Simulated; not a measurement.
# GeSrP2O8, a composed functional: a self-consistent calculation at fixed positions

Program: an electronic-structure code (development build), plane waves with its own PAW datasets. The cell is a slab in vacuum. It was generated, and needn't be a real material.

## Input

Lengths are in Å, energies in eV and positions fractional. Keys for the starting density, mixing and convergence are left out.

```yaml
crystal:
  lattice:
    - [4.66978, 0.0, 0.0]
    - [-1.922153, 8.431038, 0.0]
    - [0.0, 0.0, 19.63532186]
  atoms:
    - { symbol: Ge, position: [0.102246, 0.922688, 0.4596183] }
    - { symbol: Sr, position: [0.189338, 0.247514, 0.56710666] }
    - { symbol: P, position: [0.465439, 0.656877, 0.49538002] }
    - { symbol: P, position: [0.678002, 0.16303, 0.43289334] }
    - { symbol: O, position: [0.306795, 0.797939, 0.49872028] }
    - { symbol: O, position: [0.779141, 0.994411, 0.43402466] }
    - { symbol: O, position: [0.353737, 0.558381, 0.44310206] }
    - { symbol: O, position: [0.772847, 0.279961, 0.47752202] }
    - { symbol: O, position: [0.451097, 0.567689, 0.56407554] }
    - { symbol: O, position: [0.333302, 0.10449, 0.44282848] }
    - { symbol: O, position: [0.978147, 0.967223, 0.55172247] }
    - { symbol: O, position: [0.833047, 0.723276, 0.4730294] }
kpoints:
  mp_grid: { grid: [4, 2, 1], shift: [0.0, 0.5, 0.0] }
magnetization:
  spin_polarized: false
scf:
  occupations: { method: fermi_dirac }
  lower_state_search: "off"
hamiltonian:
  pseudopotentials: { kind: paw }
  xc: { exchange: r2scan, correlation: pbesol }
efield:
  axis: 3
  dipole_correction: true
  amplitude: 0.019
basis:
  ecutwfc: 500
```

## Result

- Free energy: -13948.4050 eV per cell, -1162.3671 eV per atom (its zero depends on the PAW datasets)
- Energy extrapolated to zero smearing: -13948.2863 eV per cell
- Valence electrons: 82
- k-points at the start of the run: 4
- Spin: not polarised

Electrons near each atom are the smooth valence density's integral over a sphere (radii in Å: Ge 1.40, Sr 1.40, P 1.39, O 0.95). The spheres may overlap, only waves up to 11 Å⁻¹ are summed, and the values aren't ionic charges.

| Atom | Electrons |
|---|---|
| Ge 1 | 14.60 |
| Sr 2 | 7.93 |
| P 3 | 9.74 |
| P 4 | 8.75 |
| O 5 | 5.99 |
| O 6 | 5.86 |
| O 7 | 6.07 |
| O 8 | 6.11 |
| O 9 | 5.85 |
| O 10 | 6.00 |
| O 11 | 5.57 |
| O 12 | 5.73 |

Long-wave Fourier components of the smooth valence density, as the integral over the cell of the density times exp(-iG·r), in electrons:

| h k l | d, Å | Re | Im |
|---|---|---|---|
| 0 0 1 | 19.635 | -77.2 | -5.94 |
| 0 0 2 | 9.818 | 63.8 | 11.2 |
| 0 1 0 | 8.431 | 16.3 | 5.87 |
| 0 1 1 | 7.747 | -13.6 | -11.8 |
| 0 1 -1 | 7.747 | -17.0 | -1.01 |
| 0 0 3 | 6.545 | -45.0 | -15.3 |
| 0 1 2 | 6.396 | 9.38 | 17.5 |
| 0 1 -2 | 6.396 | 15.9 | -1.89 |
| 0 1 3 | 5.170 | -4.47 | -21.5 |
| 0 1 -3 | 5.170 | -13.3 | 2.73 |
| 0 0 4 | 4.909 | 24.6 | 18.0 |
| 1 0 0 | 4.553 | 4.29 | -10.5 |
| 1 -1 0 | 4.440 | 15.5 | 0.29 |
| 1 0 1 | 4.435 | -1.58 | 10.0 |

This state isn't known to be the ground state.
